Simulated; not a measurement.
# Fe10Si6, a composed functional: a self-consistent calculation at fixed positions

Program: an electronic-structure code (development build), plane waves with its own PAW datasets. The cell is disordered. It was generated, and needn't be a real material.

## Input

Lengths are in Å, energies in eV and positions fractional. Keys for the starting density, mixing and convergence are left out.

```yaml
crystal:
  lattice:
    - [6.127494, 0.038983, -0.03502]
    - [-0.981175, 5.299894, -1.544609]
    - [-0.364387, 3.865967, 4.455591]
  atoms:
    - { symbol: Fe, position: [0.784264, 0.339586, 0.573651] }
    - { symbol: Fe, position: [0.475173, 0.540356, 0.378773] }
    - { symbol: Fe, position: [0.316702, 0.67226, 0.651613] }
    - { symbol: Fe, position: [0.616636, 0.434459, 0.860043] }
    - { symbol: Fe, position: [0.452602, 0.084722, 0.584428] }
    - { symbol: Fe, position: [0.872763, 0.652652, 0.163186] }
    - { symbol: Fe, position: [0.113288, 0.083066, 0.381801] }
    - { symbol: Fe, position: [0.551102, 0.780187, 0.958605] }
    - { symbol: Fe, position: [0.082142, 0.884201, 0.801553] }
    - { symbol: Fe, position: [0.209802, 0.500138, 0.070587] }
    - { symbol: Si, position: [0.713514, 0.797006, 0.512354] }
    - { symbol: Si, position: [0.260561, 0.8583, 0.211672] }
    - { symbol: Si, position: [0.029211, 0.125683, 0.005118] }
    - { symbol: Si, position: [0.291467, 0.25937, 0.763758] }
    - { symbol: Si, position: [0.6217, 0.157918, 0.250183] }
    - { symbol: Si, position: [0.118406, 0.465556, 0.441381] }
kpoints:
  mp_grid: { grid: [3, 4, 4], shift: [0.5, 0.0, 0.0] }
magnetization:
  spin_polarized: false
scf:
  occupations: { method: fermi_dirac }
  lower_state_search: "off"
hamiltonian:
  pseudopotentials: { kind: paw }
  xc: { exchange: { pbe: 0.15, slater: 0.85 }, correlation: vwn5 }
basis:
  ecutwfc: 420
```

## Result

- Free energy: -48017.2016 eV per cell, -3001.0751 eV per atom (its zero depends on the PAW datasets)
- Energy extrapolated to zero smearing: -48016.8245 eV per cell
- Valence electrons: 184
- k-points at the start of the run: 26
- Spin: not polarised

Electrons near each atom are the smooth valence density's integral over a sphere (radii in Å: Fe 1.40, Si 1.40). The spheres may overlap, only waves up to 11 Å⁻¹ are summed, and the values aren't ionic charges.

| Atom | Electrons |
|---|---|
| Fe 1 | 16.30 |
| Fe 2 | 16.92 |
| Fe 3 | 16.94 |
| Fe 4 | 16.43 |
| Fe 5 | 16.97 |
| Fe 6 | 16.30 |
| Fe 7 | 16.57 |
| Fe 8 | 16.14 |
| Fe 9 | 16.50 |
| Fe 10 | 16.53 |
| Si 11 | 4.00 |
| Si 12 | 4.52 |
| Si 13 | 4.38 |
| Si 14 | 5.15 |
| Si 15 | 4.02 |
| Si 16 | 5.12 |

Long-wave Fourier components of the smooth valence density, as its integral over the cell times exp(-iG·r), in electrons:

| h k l | d, Å | Re | Im |
|---|---|---|---|
| 1 0 0 | 6.041 | -17.0 | -15.2 |
| 0 0 1 | 5.360 | -8.18 | 12.1 |
| 0 1 0 | 5.022 | -22.5 | 16.3 |
| 0 1 1 | 4.799 | -14.3 | 37.1 |
| 1 -1 0 | 4.198 | 6.96 | -11.0 |
| 1 -1 -1 | 4.045 | -1.14 | 28.2 |
| 1 0 1 | 4.029 | 8.05 | -10.1 |
| 1 0 -1 | 3.990 | 7.13 | 21.9 |
| 1 1 0 | 3.596 | 26.3 | -15.6 |
| 1 1 1 | 3.524 | -12.9 | 36.6 |
| 0 1 -1 | 3.079 | -12.8 | 14.9 |
| 2 0 0 | 3.021 | 8.06 | -13.0 |
| 0 1 2 | 2.926 | -1.76 | -1.14 |
| 1 -1 1 | 2.863 | 19.4 | -11.2 |

This state isn't known to be the ground state.
